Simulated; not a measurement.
# Cs4Si2P4, Hartree-Fock: a self-consistent calculation at fixed positions

Program: an electronic-structure code (development build), plane waves with its own PAW datasets. The cell is strained, with displaced atoms. It was generated, and needn't be a real material.

## Input

Lengths are in Å, energies in eV and positions fractional. Keys for the starting density, mixing and convergence are left out.

```yaml
crystal:
  lattice:
    - [-0.082678, -0.140723, 6.422058]
    - [7.212868, -3.862966, 3.201513]
    - [7.343115, 3.953024, -3.390021]
  atoms:
    - { symbol: Cs, position: [0.305509, 0.034773, 0.669611] }
    - { symbol: Cs, position: [0.692232, 0.988115, 0.307107] }
    - { symbol: Cs, position: [0.21004, 0.689481, 0.00841] }
    - { symbol: Cs, position: [0.809634, 0.327612, 0.966817] }
    - { symbol: Si, position: [0.272331, 0.479002, 0.510637] }
    - { symbol: Si, position: [0.750928, 0.512609, 0.509031] }
    - { symbol: P, position: [0.324235, 0.746113, 0.415204] }
    - { symbol: P, position: [0.647955, 0.294264, 0.563775] }
    - { symbol: P, position: [0.088148, 0.470223, 0.724814] }
    - { symbol: P, position: [0.857871, 0.571544, 0.269747] }
kpoints:
  mp_grid: { grid: [2, 2, 2], shift: [0, 0, 0] }
magnetization:
  spin_polarized: false
scf:
  occupations: { method: methfessel_paxton, width: 0.0677 }
hamiltonian:
  pseudopotentials: { kind: paw }
  xc: hf
basis:
  ecutwfc: 420
```

## Result

The hybrid ran on the mesh above. Its free energy and density were then corrected to a 4×3×3 mesh, by adding the change that a PBE run showed between the two meshes.

- Free energy: -26644.4796 eV per cell, -2664.4480 eV per atom (its zero depends on the PAW datasets)
- Valence electrons: 64
- k-points at the start of the run: 8
- Spin: not polarised

Electrons near each atom are the smooth valence density's integral over a sphere (radii in Å: Cs 1.40, Si 1.40, P 1.39). The spheres may overlap, only waves up to 11 Å⁻¹ are summed, and the values aren't ionic charges.

| Atom | Electrons |
|---|---|
| Cs 1 | 6.67 |
| Cs 2 | 6.67 |
| Cs 3 | 6.67 |
| Cs 4 | 6.68 |
| Si 5 | 3.58 |
| Si 6 | 3.83 |
| P 7 | 4.58 |
| P 8 | 4.87 |
| P 9 | 4.70 |
| P 10 | 4.58 |

Long-wave Fourier components of the smooth valence density, as its integral over the cell times exp(-iG·r), in electrons:

| h k l | d, Å | Re | Im |
|---|---|---|---|
| 0 1 1 | 7.276 | 7.01 | -1.15 |
| 0 0 1 | 6.817 | -7.07 | 0.43 |
| 0 1 0 | 6.753 | -7.58 | 0.46 |
| 1 0 -1 | 5.926 | -2.41 | -0.96 |
| 1 1 0 | 5.816 | 2.99 | -1.26 |
| 1 1 -1 | 5.030 | -0.25 | 0.11 |
| 1 0 0 | 4.818 | 0.86 | 0.36 |
| 1 0 -2 | 4.192 | 4.15 | -2.62 |
| 0 1 2 | 4.121 | -12.7 | -0.86 |
| 1 2 0 | 4.085 | -6.01 | 1.47 |
| 0 2 1 | 4.078 | -11.6 | 0.54 |
| 1 -1 -1 | 4.039 | -9.51 | 2.70 |
| 1 1 1 | 3.996 | 9.15 | -0.48 |
| 1 -1 -2 | 3.917 | 1.37 | 1.29 |

This state isn't known to be the ground state.
